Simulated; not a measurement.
# Ge4Ru4Nd4, r2SCAN: a self-consistent calculation at fixed positions

Program: an electronic-structure code (development build), plane waves with its own PAW datasets. The cell is a known structure type with other elements put in, at an estimated volume. It was generated, and needn't be a real material.

## Input

Lengths are in Å, energies in eV and positions fractional. Keys for the starting density, mixing and convergence are left out.

```yaml
crystal:
  lattice:
    - [7.28972377, 0.0, 0.0]
    - [0.0, 4.33375889, 0.0]
    - [0.0, 0.0, 7.28067063]
  atoms:
    - { symbol: Ge, position: [0.803, 0.25, 0.5955] }
    - { symbol: Ge, position: [0.697, 0.75, 0.0955] }
    - { symbol: Ge, position: [0.303, 0.25, 0.9045] }
    - { symbol: Ge, position: [0.197, 0.75, 0.4045] }
    - { symbol: Ru, position: [0.202, 0.25, 0.581] }
    - { symbol: Ru, position: [0.298, 0.75, 0.081] }
    - { symbol: Ru, position: [0.702, 0.25, 0.919] }
    - { symbol: Ru, position: [0.798, 0.75, 0.419] }
    - { symbol: Nd, position: [0.996, 0.25, 0.2084] }
    - { symbol: Nd, position: [0.504, 0.75, 0.7084] }
    - { symbol: Nd, position: [0.496, 0.25, 0.2916] }
    - { symbol: Nd, position: [0.004, 0.75, 0.7916] }
kpoints:
  mp_grid: { grid: [3, 4, 3], shift: [0.5, 0.0, 0.0] }
magnetization:
  spin_polarized: false
scf:
  occupations: { method: cold, width: 0.0655 }
  lower_state_search: standard
hamiltonian:
  pseudopotentials: { kind: paw }
  xc: r2scan
basis:
  ecutwfc: 500
```

## Result

- Free energy: -70151.6397 eV per cell, -5845.9700 eV per atom (its zero depends on the PAW datasets)
- Energy extrapolated to zero smearing: -70151.6413 eV per cell
- Valence electrons: 176
- k-points at the start of the run: 12
- Spin: not polarised

Electrons near each atom are the smooth valence density's integral over a sphere (radii in Å: Ge 1.40, Ru 1.40, Nd 1.40). The spheres may overlap, only waves up to 11 Å⁻¹ are summed, and the values aren't ionic charges.

| Atom | Electrons |
|---|---|
| Ge 1 | 13.32 |
| Ge 2 | 13.32 |
| Ge 3 | 13.32 |
| Ge 4 | 13.32 |
| Ru 5 | 15.30 |
| Ru 6 | 15.30 |
| Ru 7 | 15.30 |
| Ru 8 | 15.30 |
| Nd 9 | 11.64 |
| Nd 10 | 11.64 |
| Nd 11 | 11.64 |
| Nd 12 | 11.64 |

Long-wave Fourier components of the smooth valence density, as the integral over the cell of the density times exp(-iG·r), in electrons:

| h k l | d, Å | Re | Im |
|---|---|---|---|
| 1 0 1 | 5.151 | -16.2 | 0.00 |
| 1 0 -1 | 5.151 | -16.2 | 0.00 |
| 0 1 1 | 3.724 | 14.9 | 0.00 |
| 0 1 -1 | 3.724 | -14.9 | 0.00 |
| 2 0 0 | 3.645 | -38.9 | 0.00 |
| 0 0 2 | 3.640 | 11.0 | 0.00 |
| 1 1 1 | 3.316 | 3.53 | 0.00 |
| 1 1 -1 | 3.316 | 3.53 | 0.00 |
| 1 -1 1 | 3.316 | -3.53 | 0.00 |
| 1 -1 -1 | 3.316 | -3.53 | 0.00 |
| 2 0 1 | 3.259 | -1.28 | 0.00 |
| 2 0 -1 | 3.259 | 1.28 | 0.00 |
| 1 0 2 | 3.257 | 2.23 | 0.00 |
| 1 0 -2 | 3.257 | -2.23 | 0.00 |

This state isn't known to be the ground state. Spin polarisation was switched off, and a magnetic state may lie much lower.
